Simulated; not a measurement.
# KAg2PS4, PBE: a self-consistent calculation at fixed positions

Program: an electronic-structure code (development build), plane waves with its own PAW datasets. The cell matches entry 1509658 of the Crystallography Open Database, at 1.016 times its volume per atom.

## Input

Lengths are in Å, energies in eV and positions fractional. Keys for the starting density, mixing and convergence are left out.

```yaml
crystal:
  lattice:
    - [-3.340992, 3.340992, 4.106086]
    - [3.340992, -3.340992, 4.106086]
    - [3.340992, 3.340992, -4.106086]
  atoms:
    - { symbol: K, position: [0.5, 0.5, 0.0] }
    - { symbol: Ag, position: [0.75, 0.25, 0.5] }
    - { symbol: Ag, position: [0.25, 0.75, 0.5] }
    - { symbol: P, position: [0.0, 0.0, 0.0] }
    - { symbol: S, position: [0.32111, 0.32111, 0.36262] }
    - { symbol: S, position: [0.67889, 0.04151, 0.0] }
    - { symbol: S, position: [0.95849, 0.95849, 0.63738] }
    - { symbol: S, position: [0.04151, 0.67889, 0.0] }
kpoints:
  mp_grid: { grid: [4, 4, 4], shift: [0.5, 0.5, 0.5] }
magnetization:
  spin_polarized: false
scf:
  occupations: { method: fermi_dirac }
  lower_state_search: "off"
hamiltonian:
  pseudopotentials: { kind: paw }
  xc: pbe
basis:
  ecutwfc: 420
```

## Result

- Free energy: -21086.6838 eV per cell, -2635.8355 eV per atom (its zero depends on the PAW datasets)
- Energy extrapolated to zero smearing: -21086.6838 eV per cell
- Valence electrons: 76
- k-points at the start of the run: 11
- Spin: not polarised

Electrons near each atom are the smooth valence density's integral over a sphere (radii in Å: K 1.40, Ag 1.40, P 1.39, S 1.32). The spheres may overlap, only waves up to 11 Å⁻¹ are summed, and the values aren't ionic charges.

| Atom | Electrons |
|---|---|
| K 1 | 7.84 |
| Ag 2 | 17.98 |
| Ag 3 | 17.98 |
| P 4 | 5.49 |
| S 5 | 5.46 |
| S 6 | 5.46 |
| S 7 | 5.46 |
| S 8 | 5.46 |

Long-wave Fourier components of the smooth valence density, as its integral over the cell times exp(-iG·r), in electrons:

| h k l | d, Å | Re | Im |
|---|---|---|---|
| 0 1 0 | 5.183 | 1.19 | 0.00 |
| 0 1 -1 | 5.183 | 1.19 | 0.00 |
| 1 0 0 | 5.183 | 1.19 | 0.00 |
| 1 0 -1 | 5.183 | 1.19 | 0.00 |
| 0 0 1 | 4.725 | -18.8 | 0.00 |
| 1 -1 0 | 4.725 | -18.8 | 0.00 |
| 1 1 -1 | 4.106 | -23.9 | 0.00 |
| 1 -1 -1 | 3.341 | 26.6 | 0.00 |
| 1 -1 1 | 3.341 | 26.6 | 0.00 |
| 0 2 -1 | 3.099 | 32.4 | -8.97 |
| 1 1 0 | 3.099 | 32.4 | 8.97 |
| 1 1 -2 | 3.099 | 32.4 | 8.97 |
| 2 0 -1 | 3.099 | 32.4 | -8.97 |
| 2 -1 -1 | 2.808 | -4.97 | -5.06 |

This state isn't known to be the ground state.
